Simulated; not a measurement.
# Rb2TaCrF6, PBE +U: a self-consistent calculation at fixed positions

Program: an electronic-structure code (development build), plane waves with its own PAW datasets. The cell is a known structure type with other elements put in, at an estimated volume. It was generated, and needn't be a real material.

## Input

Lengths are in Å, energies in eV and positions fractional. Keys for the starting density, mixing and convergence are left out.

```yaml
crystal:
  lattice:
    - [0.0, 4.117209, 4.117209]
    - [4.117209, 0.0, 4.117209]
    - [4.117209, 4.117209, 0.0]
  atoms:
    - { symbol: Rb, position: [0.25, 0.25, 0.25] }
    - { symbol: Rb, position: [0.75, 0.75, 0.75] }
    - { symbol: Ta, position: [0.5, 0.5, 0.5] }
    - { symbol: Cr, position: [0.0, 0.0, 0.0], spin: 3.0 }
    - { symbol: F, position: [0.77, 0.23, 0.23] }
    - { symbol: F, position: [0.23, 0.77, 0.23] }
    - { symbol: F, position: [0.23, 0.77, 0.77] }
    - { symbol: F, position: [0.77, 0.23, 0.77] }
    - { symbol: F, position: [0.23, 0.23, 0.77] }
    - { symbol: F, position: [0.77, 0.77, 0.23] }
kpoints:
  mp_grid: { grid: [4, 4, 4], shift: [0.0, 0.0, 0.0] }
magnetization:
  spin_polarized: true
scf:
  occupations: { method: fermi_dirac }
hamiltonian:
  pseudopotentials: { kind: paw }
  xc: pbe
  hubbard:
    sites: [{ species: Cr, l: d, u_eff: 4.75 }]
    projectors: all-electron-ortho-atomic
basis:
  ecutwfc: 420
```

## Result

- Free energy: -24696.3468 eV per cell, -2469.6347 eV per atom (its zero depends on the PAW datasets)
- Energy extrapolated to zero smearing: -24696.3423 eV per cell
- Valence electrons: 87
- k-points at the start of the run: 36 (the crystal's symmetry wasn't imposed)
- Spin: collinear
- Total spin moment of the cell: about 1.0 μB

Electrons near each atom are the smooth valence density's integral over a sphere (radii in Å: Rb 1.40, Ta 1.40, Cr 1.40, F 0.96). The spheres may overlap, only waves up to 11 Å⁻¹ are summed, and the values aren't ionic charges. The spin moments are the program's own, from other spheres that don't overlap.

| Atom | Electrons | Spin moment, μB |
|---|---|---|
| Rb 1 | 7.51 | -0.01 |
| Rb 2 | 7.51 | -0.01 |
| Ta 3 | 11.21 | -1.30 |
| Cr 4 | 14.67 | 2.95 |
| F 5 | 6.79 | 0.00 |
| F 6 | 6.79 | 0.00 |
| F 7 | 6.79 | 0.00 |
| F 8 | 6.79 | 0.00 |
| F 9 | 6.78 | -0.02 |
| F 10 | 6.78 | -0.02 |

Eigenvalues of the Hubbard occupation matrices (spin up; spin down):

- Cr 4 3d: 0.16 0.95 0.99 0.99 0.99; 0.06 0.07 0.07 0.12 0.13

Long-wave Fourier components of the smooth valence density, as its integral over the cell times exp(-iG·r), in electrons:

| h k l | d, Å | Re | Im |
|---|---|---|---|
| 0 0 1 | 4.754 | 6.80 | 0.00 |
| 0 1 0 | 4.754 | 6.80 | 0.00 |
| 1 0 0 | 4.754 | 6.80 | 0.00 |
| 1 1 1 | 4.754 | 6.80 | 0.00 |
| 0 1 1 | 4.117 | 21.1 | 0.00 |
| 1 0 1 | 4.117 | 21.1 | 0.00 |
| 1 1 0 | 4.117 | 21.2 | 0.00 |
| 0 1 -1 | 2.911 | 13.6 | 0.00 |
| 1 0 -1 | 2.911 | 13.6 | 0.00 |
| 1 1 2 | 2.911 | 13.5 | 0.00 |
| 1 2 1 | 2.911 | 13.6 | 0.00 |
| 1 -1 0 | 2.911 | 13.5 | 0.00 |
| 2 1 1 | 2.911 | 13.6 | 0.00 |
| 0 1 2 | 2.483 | 1.86 | 0.00 |

This state isn't known to be the ground state.
